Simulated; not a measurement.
# LuBi2O4Br, PBEsol: a self-consistent calculation at fixed positions

Program: an electronic-structure code (development build), plane waves with its own PAW datasets. The cell is strained, with displaced atoms. It was generated, and needn't be a real material.

## Input

Lengths are in Å, energies in eV and positions fractional. Keys for the starting density, mixing and convergence are left out.

```yaml
crystal:
  lattice:
    - [3.830101, 0.008889, 0.002393]
    - [0.008889, 3.807831, -0.013064]
    - [0.005683, -0.031021, 9.014808]
  atoms:
    - { symbol: Lu, position: [0.979784, 0.009339, 0.990397] }
    - { symbol: Bi, position: [0.48773, 0.492817, 0.725346] }
    - { symbol: Bi, position: [0.500007, 0.475165, 0.26392] }
    - { symbol: O, position: [0.497091, 0.001098, 0.854376] }
    - { symbol: O, position: [0.013944, 0.509743, 0.85069] }
    - { symbol: O, position: [0.49693, 0.975763, 0.151983] }
    - { symbol: O, position: [0.014341, 0.498528, 0.145639] }
    - { symbol: Br, position: [0.987554, 0.978662, 0.496526] }
kpoints:
  mp_grid: { grid: [5, 5, 2], shift: [0.5, 0.5, 0.5] }
magnetization:
  spin_polarized: false
scf:
  occupations: { method: fermi_dirac }
  lower_state_search: "off"
hamiltonian:
  pseudopotentials: { kind: paw }
  xc: pbesol
basis:
  ecutwfc: 420
```

## Result

- Free energy: -44081.0055 eV per cell, -5510.1257 eV per atom (its zero depends on the PAW datasets)
- Energy extrapolated to zero smearing: -44081.0055 eV per cell
- Valence electrons: 86
- k-points at the start of the run: 25
- Spin: not polarised

Electrons near each atom are the smooth valence density's integral over a sphere (radii in Å: Lu 1.40, Bi 1.40, O 0.95, Br 1.40). The spheres may overlap, only waves up to 11 Å⁻¹ are summed, and the values aren't ionic charges.

| Atom | Electrons |
|---|---|
| Lu 1 | 23.03 |
| Bi 2 | 12.79 |
| Bi 3 | 12.89 |
| O 4 | 5.71 |
| O 5 | 5.72 |
| O 6 | 5.72 |
| O 7 | 5.70 |
| Br 8 | 6.07 |

Long-wave Fourier components of the smooth valence density, as its integral over the cell times exp(-iG·r), in electrons:

| h k l | d, Å | Re | Im |
|---|---|---|---|
| 0 0 1 | 9.015 | 27.9 | 1.08 |
| 0 0 2 | 4.507 | -1.79 | 1.33 |
| 1 0 0 | 3.830 | 4.00 | 0.95 |
| 0 1 0 | 3.808 | 4.19 | -1.52 |
| 1 0 1 | 3.527 | 17.7 | 2.87 |
| 1 0 -1 | 3.523 | 16.7 | 0.18 |
| 0 1 -1 | 3.516 | 17.8 | -1.73 |
| 0 1 1 | 3.499 | 16.6 | 0.07 |
| 0 0 3 | 3.005 | 2.76 | 3.73 |
| 1 0 2 | 2.921 | 33.8 | 6.07 |
| 0 1 -2 | 2.919 | 33.4 | -2.77 |
| 1 0 -2 | 2.917 | 34.7 | 0.19 |
| 0 1 2 | 2.899 | 34.4 | 3.90 |
| 1 1 0 | 2.707 | 15.5 | 3.72 |

This state isn't known to be the ground state.
